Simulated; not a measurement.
# Hf2, a composed functional: a self-consistent calculation at fixed positions

Program: an electronic-structure code (development build), plane waves with its own PAW datasets. The cell is a known structure type with other elements put in, at an estimated volume. It was generated, and needn't be a real material.

## Input

Lengths are in Å, energies in eV and positions fractional. Keys for the starting density, mixing and convergence are left out.

```yaml
crystal:
  lattice:
    - [1.538534, 2.66482, 0.0]
    - [-1.538534, 2.66482, 0.0]
    - [0.0, 0.0, 4.861568]
  atoms:
    - { symbol: Hf, position: [0.33333, 0.33334, 0.25] }
    - { symbol: Hf, position: [0.66666, 0.66667, 0.75] }
kpoints:
  mp_grid: { grid: [7, 7, 4], shift: [0.0, 0.0, 0.0] }
magnetization:
  spin_polarized: false
scf:
  occupations: { method: fermi_dirac }
  lower_state_search: "off"
hamiltonian:
  pseudopotentials: { kind: paw }
  xc: { exchange: { rpbe: 0.79, rpw86: 0.21 }, correlation: lda }
basis:
  ecutwfc: 420
```

## Result

- Free energy: -31659.3632 eV per cell, -15829.6816 eV per atom (its zero depends on the PAW datasets)
- Energy extrapolated to zero smearing: -31659.3330 eV per cell
- Valence electrons: 52
- k-points at the start of the run: 24
- Spin: not polarised

Electrons near each atom are the smooth valence density's integral over a sphere (radii in Å: Hf 1.40). The spheres may overlap, only waves up to 11 Å⁻¹ are summed, and the values aren't ionic charges.

| Atom | Electrons |
|---|---|
| Hf 1 | 24.25 |
| Hf 2 | 24.25 |

Long-wave Fourier components of the smooth valence density, as its integral over the cell times exp(-iG·r), in electrons:

| h k l | d, Å | Re | Im |
|---|---|---|---|
| 0 1 0 | 2.665 | -16.0 | 0.00 |
| 1 0 0 | 2.665 | -16.0 | 0.00 |
| 1 1 0 | 2.665 | -16.0 | 0.00 |
| 0 0 2 | 2.431 | -29.6 | 0.00 |
| 0 1 1 | 2.337 | -24.7 | 0.00 |
| 0 1 -1 | 2.337 | 24.7 | 0.00 |
| 1 0 1 | 2.337 | -24.7 | 0.00 |
| 1 0 -1 | 2.337 | 24.7 | 0.00 |
| 1 1 1 | 2.337 | 24.7 | 0.00 |
| 1 1 -1 | 2.337 | -24.7 | 0.00 |
| 0 1 2 | 1.796 | 10.7 | 0.00 |
| 0 1 -2 | 1.796 | 10.7 | 0.00 |
| 1 0 2 | 1.796 | 10.7 | 0.00 |
| 1 0 -2 | 1.796 | 10.7 | 0.00 |

This state isn't known to be the ground state.
